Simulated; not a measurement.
# HfH4, a composed functional: a self-consistent calculation at fixed positions

Program: an electronic-structure code (development build), plane waves with its own PAW datasets. The system is an isolated atom, molecule or cluster in a periodic box.

## Input

Lengths are in Å, energies in eV and positions fractional. Keys for the starting density, mixing and convergence are left out.

```yaml
crystal:
  lattice:
    - [14.85748, 0.0, 0.0]
    - [0.0, 14.749216, 0.0]
    - [0.0, 0.0, 14.432953]
  atoms:
    - { symbol: Hf, position: [0.507345437, 0.477985321, 0.505459999] }
    - { symbol: H, position: [0.517999067, 0.402356724, 0.411173392] }
    - { symbol: H, position: [0.399424826, 0.478136428, 0.559304988] }
    - { symbol: H, position: [0.526922379, 0.597643276, 0.44855528] }
    - { symbol: H, position: [0.600575174, 0.457854818, 0.588826608] }
kpoints:
  mp_grid: { grid: [1, 1, 1], shift: [0, 0, 0] }
magnetization:
  spin_polarized: false
scf:
  occupations: { method: fermi_dirac }
hamiltonian:
  pseudopotentials: { kind: paw }
  xc: { preset: r2scan0, exx: 0.153 }
basis:
  ecutwfc: 500
```

## Result

- Free energy: -15791.3459 eV per cell, -3158.2692 eV per atom (its zero depends on the PAW datasets)
- Valence electrons: 30
- k-points at the start of the run: 1
- Spin: not polarised

Electrons near each atom are the smooth valence density's integral over a sphere (radii in Å: Hf 1.40, H 0.66). The spheres may overlap, only waves up to 11 Å⁻¹ are summed, and the values aren't ionic charges.

| Atom | Electrons |
|---|---|
| Hf 1 | 23.89 |
| H 2 | 0.73 |
| H 3 | 0.73 |
| H 4 | 0.65 |
| H 5 | 0.69 |

Long-wave Fourier components of the smooth valence density, as its integral over the cell times exp(-iG·r), in electrons:

| h k l | d, Å | Re | Im |
|---|---|---|---|
| 1 0 0 | 14.857 | -28.9 | 1.49 |
| 0 1 0 | 14.749 | -28.7 | -3.85 |
| 0 0 1 | 14.433 | -28.9 | 0.89 |
| 1 1 0 | 10.467 | 27.9 | 2.32 |
| 1 -1 0 | 10.467 | 27.5 | -5.06 |
| 1 0 1 | 10.352 | 27.9 | -2.03 |
| 1 0 -1 | 10.352 | 27.9 | -0.70 |
| 0 1 1 | 10.316 | 27.9 | 2.60 |
| 0 1 -1 | 10.316 | 27.5 | 4.68 |
| 1 1 1 | 8.473 | -27.1 | -1.36 |
| 1 1 -1 | 8.473 | -26.8 | -3.13 |
| 1 -1 1 | 8.473 | -26.4 | 5.52 |
| 1 -1 -1 | 8.473 | -26.8 | 4.01 |
| 2 0 0 | 7.429 | 26.1 | -2.82 |

This state isn't known to be the ground state.
